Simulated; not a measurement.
# Th2Se4, PBE: a self-consistent calculation at fixed positions

Program: an electronic-structure code (development build), plane waves with its own PAW datasets. The cell is a known structure type with other elements put in, then strained and with its atoms displaced. It was generated, and needn't be a real material.

## Input

Lengths are in Å, energies in eV and positions fractional. Keys for the starting density, mixing and convergence are left out.

```yaml
crystal:
  lattice:
    - [0.105593, 4.311256, 4.565745]
    - [4.437387, -0.077642, 4.74898]
    - [4.27005, 4.327153, 0.089695]
  atoms:
    - { symbol: Th, position: [0.031877, 0.991886, 0.007673] }
    - { symbol: Th, position: [0.274844, 0.205322, 0.240386] }
    - { symbol: Se, position: [0.671463, 0.618243, 0.592247] }
    - { symbol: Se, position: [0.142041, 0.669738, 0.577148] }
    - { symbol: Se, position: [0.647713, 0.566512, 0.128549] }
    - { symbol: Se, position: [0.66918, 0.087393, 0.672676] }
kpoints:
  mp_grid: { grid: [4, 4, 4], shift: [0.5, 0.0, 0.5] }
magnetization:
  spin_polarized: false
scf:
  occupations: { method: methfessel_paxton, width: 0.0614 }
  lower_state_search: "off"
hamiltonian:
  pseudopotentials: { kind: paw }
  xc: pbe
basis:
  ecutwfc: 420
```

## Result

- Free energy: -48344.5789 eV per cell, -8057.4298 eV per atom (its zero depends on the PAW datasets)
- Energy extrapolated to zero smearing: -48344.5778 eV per cell
- Valence electrons: 88
- k-points at the start of the run: 32
- Spin: not polarised

Electrons near each atom are the smooth valence density's integral over a sphere (radii in Å: Th 1.40, Se 1.40). The spheres may overlap, only waves up to 11 Å⁻¹ are summed, and the values aren't ionic charges.

| Atom | Electrons |
|---|---|
| Th 1 | 8.42 |
| Th 2 | 8.42 |
| Se 3 | 14.76 |
| Se 4 | 14.79 |
| Se 5 | 14.77 |
| Se 6 | 14.82 |

Long-wave Fourier components of the smooth valence density, as the integral over the cell of the density times exp(-iG·r), in electrons:

| h k l | d, Å | Re | Im |
|---|---|---|---|
| 0 1 0 | 5.263 | -7.68 | 12.8 |
| 1 1 1 | 5.141 | -14.4 | -11.0 |
| 0 0 1 | 5.006 | -12.5 | 8.19 |
| 1 0 0 | 4.987 | -6.57 | 15.4 |
| 1 1 0 | 4.605 | 5.30 | -2.23 |
| 1 0 1 | 4.357 | -8.83 | 0.72 |
| 0 1 1 | 4.295 | 0.28 | -2.63 |
| 1 2 1 | 3.241 | 5.54 | 4.67 |
| 0 1 -1 | 3.197 | 8.81 | -16.8 |
| 2 1 1 | 3.134 | 6.43 | -1.36 |
| 1 -1 0 | 3.079 | 6.96 | -8.25 |
| 1 0 -1 | 3.049 | 7.20 | -0.63 |
| 1 1 2 | 3.038 | 5.11 | -8.06 |
| 1 2 0 | 2.814 | 8.11 | 25.9 |

This state isn't known to be the ground state.
